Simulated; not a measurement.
# I2Tm2O8Bi4, r2SCAN: a self-consistent calculation at fixed positions

Program: an electronic-structure code (development build), plane waves with its own PAW datasets. The cell is a slab in vacuum. It was generated, and needn't be a real material.

## Input

Lengths are in Å, energies in eV and positions fractional. Keys for the starting density, mixing and convergence are left out.

```yaml
crystal:
  lattice:
    - [10.08423, 0.0, 0.0]
    - [-0.075082, -4.044019, 0.0]
    - [0.0, 0.0, 23.14011604]
  atoms:
    - { symbol: I, position: [0.431866, 0.979701, 0.46589838] }
    - { symbol: I, position: [0.248723, 0.054093, 0.60960906] }
    - { symbol: Tm, position: [0.985109, 0.007681, 0.38390226] }
    - { symbol: Tm, position: [0.82355, 0.016914, 0.51986542] }
    - { symbol: O, position: [0.771133, 0.968407, 0.41879359] }
    - { symbol: O, position: [0.658633, 0.10011, 0.57677533] }
    - { symbol: O, position: [0.834786, 0.565261, 0.36732746] }
    - { symbol: O, position: [0.713686, 0.604293, 0.51433914] }
    - { symbol: O, position: [0.991636, 0.016073, 0.47001694] }
    - { symbol: O, position: [0.89796, 0.047437, 0.63190597] }
    - { symbol: O, position: [0.065214, 0.483933, 0.38274604] }
    - { symbol: O, position: [0.946982, 0.582995, 0.56827667] }
    - { symbol: Bi, position: [0.682624, 0.515368, 0.4160955] }
    - { symbol: Bi, position: [0.53761, 0.529481, 0.56150162] }
    - { symbol: Bi, position: [0.008992, 0.624131, 0.63267254] }
    - { symbol: Bi, position: [0.117347, 0.569938, 0.47720378] }
kpoints:
  mp_grid: { grid: [2, 5, 1], shift: [0.0, 0.5, 0.0] }
magnetization:
  spin_polarized: false
scf:
  occupations: { method: methfessel_paxton, width: 0.028 }
  lower_state_search: standard
hamiltonian:
  pseudopotentials: { kind: paw }
  xc: r2scan
efield:
  axis: 3
  dipole_correction: true
  amplitude: -0.054
basis:
  ecutwfc: 500
```

## Result

- Free energy: -95088.4665 eV per cell, -5943.0292 eV per atom (its zero depends on the PAW datasets)
- Energy extrapolated to zero smearing: -95088.4672 eV per cell
- Valence electrons: 188
- k-points at the start of the run: 6
- Spin: not polarised

Electrons near each atom are the smooth valence density's integral over a sphere (radii in Å: I 1.40, Tm 1.40, O 0.95, Bi 1.40). The spheres may overlap, only waves up to 11 Å⁻¹ are summed, and the values aren't ionic charges.

| Atom | Electrons |
|---|---|
| I 1 | 15.14 |
| I 2 | 15.14 |
| Tm 3 | 21.22 |
| Tm 4 | 21.22 |
| O 5 | 5.76 |
| O 6 | 5.63 |
| O 7 | 5.74 |
| O 8 | 5.81 |
| O 9 | 5.83 |
| O 10 | 5.59 |
| O 11 | 5.68 |
| O 12 | 6.10 |
| Bi 13 | 13.15 |
| Bi 14 | 12.70 |
| Bi 15 | 13.91 |
| Bi 16 | 12.59 |

Long-wave Fourier components of the smooth valence density, as its integral over the cell times exp(-iG·r), in electrons:

| h k l | d, Å | Re | Im |
|---|---|---|---|
| 0 0 1 | 23.140 | -160 | -0.46 |
| 0 0 2 | 11.570 | 92.3 | 2.29 |
| 1 0 0 | 10.082 | 42.9 | 29.9 |
| 1 0 1 | 9.243 | -19.4 | -34.1 |
| 1 0 -1 | 9.243 | -41.2 | -20.9 |
| 0 0 3 | 7.713 | -19.1 | -4.55 |
| 1 0 2 | 7.601 | -13.1 | 32.9 |
| 1 0 -2 | 7.601 | 15.2 | 9.81 |
| 1 0 3 | 6.126 | 31.6 | -26.2 |
| 1 0 -3 | 6.126 | 18.4 | -1.03 |
| 0 0 4 | 5.785 | -26.5 | 4.60 |
| 2 0 0 | 5.041 | 17.3 | 7.24 |
| 1 0 4 | 5.018 | -22.3 | 14.7 |
| 1 0 -4 | 5.018 | -39.8 | -1.48 |

This state isn't known to be the ground state.
